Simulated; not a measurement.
# SnTe2N2H4, PBE: a self-consistent calculation at fixed positions

Program: an electronic-structure code (development build), plane waves with its own PAW datasets. The cell is a known structure type with other elements put in, then strained and with its atoms displaced. It was generated, and needn't be a real material.

## Input

Lengths are in Å, energies in eV and positions fractional. Keys for the starting density, mixing and convergence are left out.

```yaml
crystal:
  lattice:
    - [0.058919, 3.705055, 0.003988]
    - [6.129502, -1.755562, -0.101611]
    - [1.66301, 0.018801, -5.555006]
  atoms:
    - { symbol: Sn, position: [0.040195, 0.029686, 0.988388] }
    - { symbol: Te, position: [0.873703, 0.770909, 0.748639] }
    - { symbol: Te, position: [0.141906, 0.244208, 0.240258] }
    - { symbol: "N", position: [0.633296, 0.226928, 0.808079] }
    - { symbol: "N", position: [0.389548, 0.769599, 0.219861] }
    - { symbol: H, position: [0.593853, 0.238432, 0.595076] }
    - { symbol: H, position: [0.402955, 0.789018, 0.432866] }
    - { symbol: H, position: [0.714321, 0.412109, 0.791703] }
    - { symbol: H, position: [0.2649, 0.59663, 0.234703] }
kpoints:
  mp_grid: { grid: [5, 3, 3], shift: [0.5, 0.0, 0.5] }
magnetization:
  spin_polarized: false
scf:
  occupations: { method: fermi_dirac }
  lower_state_search: "off"
hamiltonian:
  pseudopotentials: { kind: paw }
  xc: pbe
total_charge: 1
basis:
  ecutwfc: 420
```

## Result

- Free energy: -20818.1120 eV per cell, -2313.1236 eV per atom (its zero depends on the PAW datasets)
- Energy extrapolated to zero smearing: -20818.0644 eV per cell
- Valence electrons: 59
- k-points at the start of the run: 23
- Spin: not polarised

Electrons near each atom are the smooth valence density's integral over a sphere (radii in Å: Sn 1.40, Te 1.40, N 1.02, H 0.66). The spheres may overlap, only waves up to 11 Å⁻¹ are summed, and the values aren't ionic charges.

| Atom | Electrons |
|---|---|
| Sn 1 | 12.67 |
| Te 2 | 14.02 |
| Te 3 | 14.19 |
| N 4 | 4.96 |
| N 5 | 4.86 |
| H 6 | 0.67 |
| H 7 | 0.63 |
| H 8 | 0.82 |
| H 9 | 0.91 |

Long-wave Fourier components of the smooth valence density, as its integral over the cell times exp(-iG·r), in electrons:

| h k l | d, Å | Re | Im |
|---|---|---|---|
| 0 1 0 | 5.870 | 13.9 | -2.22 |
| 0 0 1 | 5.527 | 13.5 | 0.69 |
| 0 1 1 | 4.815 | -4.44 | -1.74 |
| 1 0 0 | 3.564 | 16.3 | -2.64 |
| 0 1 -1 | 3.527 | 21.3 | -4.83 |
| 1 -1 0 | 3.501 | 18.6 | -0.26 |
| 1 0 1 | 3.124 | -12.5 | -0.38 |
| 1 -1 -1 | 3.090 | -9.35 | -0.87 |
| 0 2 1 | 2.994 | 4.12 | -2.28 |
| 0 2 0 | 2.935 | -17.6 | -1.20 |
| 1 0 -1 | 2.881 | 26.3 | -3.34 |
| 0 1 2 | 2.855 | 8.17 | -0.81 |
| 1 -1 1 | 2.841 | 23.2 | -0.04 |
| 0 0 2 | 2.764 | -15.6 | 0.90 |

This state isn't known to be the ground state.
